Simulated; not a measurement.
# Lu4Hg2Se6, r2SCAN: a self-consistent calculation at fixed positions

Program: an electronic-structure code (development build), plane waves with its own PAW datasets. The cell is disordered. It was generated, and needn't be a real material.

## Input

Lengths are in Å, energies in eV and positions fractional. Keys for the starting density, mixing and convergence are left out.

```yaml
crystal:
  lattice:
    - [7.631787, 0.470433, -0.53425]
    - [-0.623444, 6.996873, 0.587934]
    - [-1.299151, 2.319506, 6.510046]
  atoms:
    - { symbol: Lu, position: [0.871317, 0.144684, 0.492492] }
    - { symbol: Lu, position: [0.531226, 0.598893, 0.16747] }
    - { symbol: Lu, position: [0.731797, 0.083464, 0.961093] }
    - { symbol: Lu, position: [0.946561, 0.53087, 0.00082] }
    - { symbol: Hg, position: [0.250232, 0.347643, 0.446327] }
    - { symbol: Hg, position: [0.644438, 0.737441, 0.557793] }
    - { symbol: Se, position: [0.315525, 0.086494, 0.916169] }
    - { symbol: Se, position: [0.119198, 0.067071, 0.229852] }
    - { symbol: Se, position: [0.05306, 0.721016, 0.558288] }
    - { symbol: Se, position: [0.469111, 0.12761, 0.282365] }
    - { symbol: Se, position: [0.387131, 0.495988, 0.756911] }
    - { symbol: Se, position: [0.360065, 0.911495, 0.652456] }
kpoints:
  mp_grid: { grid: [3, 3, 3], shift: [0.0, 0.0, 0.5] }
magnetization:
  spin_polarized: false
scf:
  occupations: { method: fermi_dirac, width: 0.1009 }
  lower_state_search: "off"
hamiltonian:
  pseudopotentials: { kind: paw }
  xc: r2scan
basis:
  ecutwfc: 500
```

## Result

- Free energy: -119497.9417 eV per cell, -9958.1618 eV per atom (its zero depends on the PAW datasets)
- Energy extrapolated to zero smearing: -119497.7929 eV per cell
- Valence electrons: 236
- k-points at the start of the run: 14
- Spin: not polarised

Electrons near each atom are the smooth valence density's integral over a sphere (radii in Å: Lu 1.40, Hg 1.40, Se 1.40). The spheres may overlap, only waves up to 11 Å⁻¹ are summed, and the values aren't ionic charges.

| Atom | Electrons |
|---|---|
| Lu 1 | 22.66 |
| Lu 2 | 22.62 |
| Lu 3 | 22.63 |
| Lu 4 | 22.61 |
| Hg 5 | 18.66 |
| Hg 6 | 18.63 |
| Se 7 | 14.94 |
| Se 8 | 15.03 |
| Se 9 | 14.91 |
| Se 10 | 15.04 |
| Se 11 | 14.95 |
| Se 12 | 14.99 |

Long-wave Fourier components of the smooth valence density, as its integral over the cell times exp(-iG·r), in electrons:

| h k l | d, Å | Re | Im |
|---|---|---|---|
| 1 0 0 | 7.444 | -15.2 | -4.80 |
| 0 1 0 | 6.378 | 12.2 | -10.7 |
| 0 0 1 | 6.198 | -10.3 | -4.60 |
| 0 1 1 | 5.860 | -30.6 | -7.39 |
| 1 0 -1 | 5.437 | -8.79 | 15.8 |
| 1 1 0 | 5.024 | -9.64 | -6.35 |
| 1 -1 -1 | 5.004 | -19.3 | 1.88 |
| 1 -1 0 | 4.681 | 10.8 | 17.2 |
| 1 0 1 | 4.290 | -3.21 | 15.6 |
| 1 1 1 | 4.287 | -23.5 | -4.58 |
| 0 1 -1 | 3.724 | 9.23 | -7.59 |
| 2 0 0 | 3.722 | 8.04 | 23.0 |
| 1 1 -1 | 3.606 | 4.46 | -0.91 |
| 2 0 -1 | 3.587 | 36.5 | 32.5 |

This state isn't known to be the ground state.
